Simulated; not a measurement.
# I2CdSe2O6, PBEsol: a self-consistent calculation at fixed positions

Program: an electronic-structure code (development build), plane waves with its own PAW datasets. The cell is a known structure type with other elements put in, then strained and with its atoms displaced. It was generated, and needn't be a real material.

## Input

Lengths are in Å, energies in eV and positions fractional. Keys for the starting density, mixing and convergence are left out.

```yaml
crystal:
  lattice:
    - [5.963556, -0.001475, -0.053327]
    - [-2.983055, 5.186517, 0.025595]
    - [-0.058266, -3.458551, 6.602239]
  atoms:
    - { symbol: I, position: [0.798989, 0.611722, 0.411363] }
    - { symbol: I, position: [0.193009, 0.386467, 0.580576] }
    - { symbol: Cd, position: [0.997733, 0.014115, 0.997811] }
    - { symbol: Se, position: [0.621318, 0.237978, 0.867501] }
    - { symbol: Se, position: [0.372167, 0.75305, 0.117663] }
    - { symbol: O, position: [0.74504, 0.020225, 0.764559] }
    - { symbol: O, position: [0.739534, 0.492672, 0.780116] }
    - { symbol: O, position: [0.265019, 0.995187, 0.757951] }
    - { symbol: O, position: [0.262963, 0.993735, 0.250328] }
    - { symbol: O, position: [0.726388, 0.973636, 0.239871] }
    - { symbol: O, position: [0.248485, 0.508389, 0.232894] }
kpoints:
  mp_grid: { grid: [4, 4, 3], shift: [0.0, 0.5, 0.0] }
magnetization:
  spin_polarized: false
scf:
  occupations: { method: fermi_dirac }
  lower_state_search: "off"
hamiltonian:
  pseudopotentials: { kind: paw }
  xc: pbesol
total_charge: 2
basis:
  ecutwfc: 420
```

## Result

- Free energy: -37262.4451 eV per cell, -3387.4950 eV per atom (its zero depends on the PAW datasets)
- Energy extrapolated to zero smearing: -37262.3197 eV per cell
- Valence electrons: 120
- k-points at the start of the run: 24
- Spin: not polarised

Electrons near each atom are the smooth valence density's integral over a sphere (radii in Å: I 1.40, Cd 1.40, Se 1.40, O 0.95). The spheres may overlap, only waves up to 11 Å⁻¹ are summed, and the values aren't ionic charges.

| Atom | Electrons |
|---|---|
| I 1 | 14.48 |
| I 2 | 14.49 |
| Cd 3 | 18.42 |
| Se 4 | 16.16 |
| Se 5 | 15.65 |
| O 6 | 5.55 |
| O 7 | 5.55 |
| O 8 | 5.48 |
| O 9 | 5.45 |
| O 10 | 5.47 |
| O 11 | 5.46 |

Long-wave Fourier components of the smooth valence density, as its integral over the cell times exp(-iG·r), in electrons:

| h k l | d, Å | Re | Im |
|---|---|---|---|
| 0 0 1 | 6.601 | 15.5 | 0.44 |
| 1 -1 0 | 5.022 | 4.74 | 2.09 |
| 0 1 -1 | 5.017 | 5.02 | -1.65 |
| 1 0 0 | 4.982 | 4.62 | 0.05 |
| 1 0 -1 | 4.612 | 6.94 | 0.85 |
| 0 1 0 | 4.593 | 8.28 | -0.93 |
| 1 -1 1 | 4.555 | 5.13 | 0.57 |
| 1 -1 -1 | 3.603 | -14.6 | 3.14 |
| 0 1 -2 | 3.582 | -14.1 | -0.99 |
| 1 0 1 | 3.547 | -13.5 | 0.13 |
| 0 0 2 | 3.300 | -2.64 | 2.37 |
| 1 0 -2 | 3.168 | 53.8 | -1.37 |
| 0 1 1 | 3.147 | 51.4 | 0.83 |
| 1 -1 2 | 3.121 | 53.1 | 4.17 |

This state isn't known to be the ground state.
